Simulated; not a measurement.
# Yb2N2, PBE +U: a self-consistent calculation at fixed positions

Program: an electronic-structure code (development build), plane waves with its own PAW datasets. The cell is strained, with displaced atoms. It was generated, and needn't be a real material.

## Input

Lengths are in Å, energies in eV and positions fractional. Keys for the starting density, mixing and convergence are left out.

```yaml
crystal:
  lattice:
    - [-2.384831, -0.033367, 2.427079]
    - [2.399067, -0.011642, 2.441315]
    - [0.021725, 4.881218, -0.045009]
  atoms:
    - { symbol: Yb, position: [0.992697, 0.987317, 0.063609], spin: 1.0 }
    - { symbol: Yb, position: [0.53474, 0.481897, 0.51672], spin: -1.0 }
    - { symbol: "N", position: [0.984891, 0.032634, 0.524214] }
    - { symbol: "N", position: [0.451377, 0.490282, 0.960092] }
kpoints:
  mp_grid: { grid: [5, 5, 4], shift: [0.5, 0.0, 0.5] }
magnetization:
  spin_polarized: true
scf:
  occupations: { method: cold, width: 0.0135 }
hamiltonian:
  pseudopotentials: { kind: paw }
  xc: pbe
  hubbard:
    sites: [{ species: Yb, l: f, u_eff: 4.15 }]
    projectors: all-electron-ortho-atomic
basis:
  ecutwfc: 420
```

## Result

- Free energy: -28360.4278 eV per cell, -7090.1070 eV per atom (its zero depends on the PAW datasets)
- Energy extrapolated to zero smearing: -28360.4278 eV per cell
- Valence electrons: 58
- k-points at the start of the run: 50
- Spin: collinear
- Total spin moment of the cell: about 0.0 μB

Electrons near each atom are the smooth valence density's integral over a sphere (radii in Å: Yb 1.40, N 1.02). The spheres may overlap, only waves up to 11 Å⁻¹ are summed, and the values aren't ionic charges. The spin moments are the program's own, from other spheres that don't overlap.

| Atom | Electrons | Spin moment, μB |
|---|---|---|
| Yb 1 | 22.11 | 0.89 |
| Yb 2 | 22.23 | -0.91 |
| N 3 | 4.87 | -0.01 |
| N 4 | 4.82 | 0.02 |

Long-wave Fourier components of the smooth valence density, as its integral over the cell times exp(-iG·r), in electrons:

| h k l | d, Å | Re | Im |
|---|---|---|---|
| 0 0 1 | 4.880 | -1.58 | -3.93 |
| 0 1 0 | 3.422 | -0.01 | -1.64 |
| 1 0 0 | 3.402 | 0.56 | 3.80 |
| 1 0 -1 | 2.816 | 23.2 | 3.99 |
| 0 1 -1 | 2.811 | 22.6 | 11.4 |
| 0 1 1 | 2.793 | 24.1 | -4.63 |
| 1 0 1 | 2.766 | 23.2 | -11.9 |
| 0 0 2 | 2.440 | 28.9 | -12.5 |
| 1 1 0 | 2.434 | 33.5 | 1.00 |
| 1 -1 0 | 2.392 | 32.3 | -3.45 |
| 1 1 -1 | 2.194 | -1.79 | 6.69 |
| 1 1 1 | 2.162 | -0.57 | 1.14 |
| 1 -1 -1 | 2.155 | -0.29 | 6.36 |
| 1 -1 1 | 2.140 | -0.24 | 0.70 |

This state isn't known to be the ground state.
